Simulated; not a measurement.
# Au3Cd3Ce3, PBE: a self-consistent calculation at fixed positions

Program: an electronic-structure code (development build), plane waves with its own PAW datasets. The cell matches entry 1510075 of the Crystallography Open Database, at 1.040 times its volume per atom.

## Input

Lengths are in Å, energies in eV and positions fractional. Keys for the starting density, mixing and convergence are left out.

```yaml
crystal:
  lattice:
    - [7.932633, 0.0, 0.0]
    - [-3.966316, 6.869862, 0.0]
    - [0.0, 0.0, 4.15432]
  atoms:
    - { symbol: Au, position: [0.0, 0.0, 0.0] }
    - { symbol: Cd, position: [0.7487, 0.0, 0.5] }
    - { symbol: Cd, position: [0.2513, 0.2513, 0.5] }
    - { symbol: Cd, position: [0.0, 0.7487, 0.5] }
    - { symbol: Au, position: [0.3333, 0.6667, 0.5] }
    - { symbol: Au, position: [0.6667, 0.3333, 0.5] }
    - { symbol: Ce, position: [0.40834, 0.0, 0.0] }
    - { symbol: Ce, position: [0.59166, 0.59166, 0.0] }
    - { symbol: Ce, position: [0.0, 0.40834, 0.0] }
kpoints:
  mp_grid: { grid: [3, 3, 4], shift: [0.0, 0.0, 0.5] }
magnetization:
  spin_polarized: false
scf:
  occupations: { method: fermi_dirac }
  lower_state_search: "off"
hamiltonian:
  pseudopotentials: { kind: paw }
  xc: pbe
basis:
  ecutwfc: 420
```

## Result

- Free energy: -83943.3669 eV per cell, -9327.0408 eV per atom (its zero depends on the PAW datasets)
- Energy extrapolated to zero smearing: -83942.9763 eV per cell
- Valence electrons: 153
- k-points at the start of the run: 8
- Spin: not polarised

Electrons near each atom are the smooth valence density's integral over a sphere (radii in Å: Au 1.40, Cd 1.40, Ce 1.40). The spheres may overlap, only waves up to 11 Å⁻¹ are summed, and the values aren't ionic charges.

| Atom | Electrons |
|---|---|
| Au 1 | 17.87 |
| Cd 2 | 18.78 |
| Cd 3 | 18.78 |
| Cd 4 | 18.78 |
| Au 5 | 17.87 |
| Au 6 | 17.87 |
| Ce 7 | 9.26 |
| Ce 8 | 9.25 |
| Ce 9 | 9.26 |

Long-wave Fourier components of the smooth valence density, as its integral over the cell times exp(-iG·r), in electrons:

| h k l | d, Å | Re | Im |
|---|---|---|---|
| 0 1 0 | 6.870 | 11.5 | 0.00 |
| 1 0 0 | 6.870 | 11.5 | 0.00 |
| 1 -1 0 | 6.870 | 11.4 | 0.00 |
| 0 0 1 | 4.154 | -41.8 | 0.00 |
| 1 1 0 | 3.966 | 18.4 | 18.4 |
| 1 -2 0 | 3.966 | 18.4 | 18.4 |
| 2 -1 0 | 3.966 | 18.4 | -18.4 |
| 0 1 1 | 3.555 | 8.15 | 0.00 |
| 0 1 -1 | 3.555 | 8.15 | 0.00 |
| 1 0 1 | 3.555 | 8.15 | 0.00 |
| 1 0 -1 | 3.555 | 8.15 | 0.00 |
| 1 -1 1 | 3.555 | 8.17 | 0.00 |
| 1 -1 -1 | 3.555 | 8.17 | 0.00 |
| 0 2 0 | 3.435 | -4.55 | 0.00 |

This state isn't known to be the ground state.
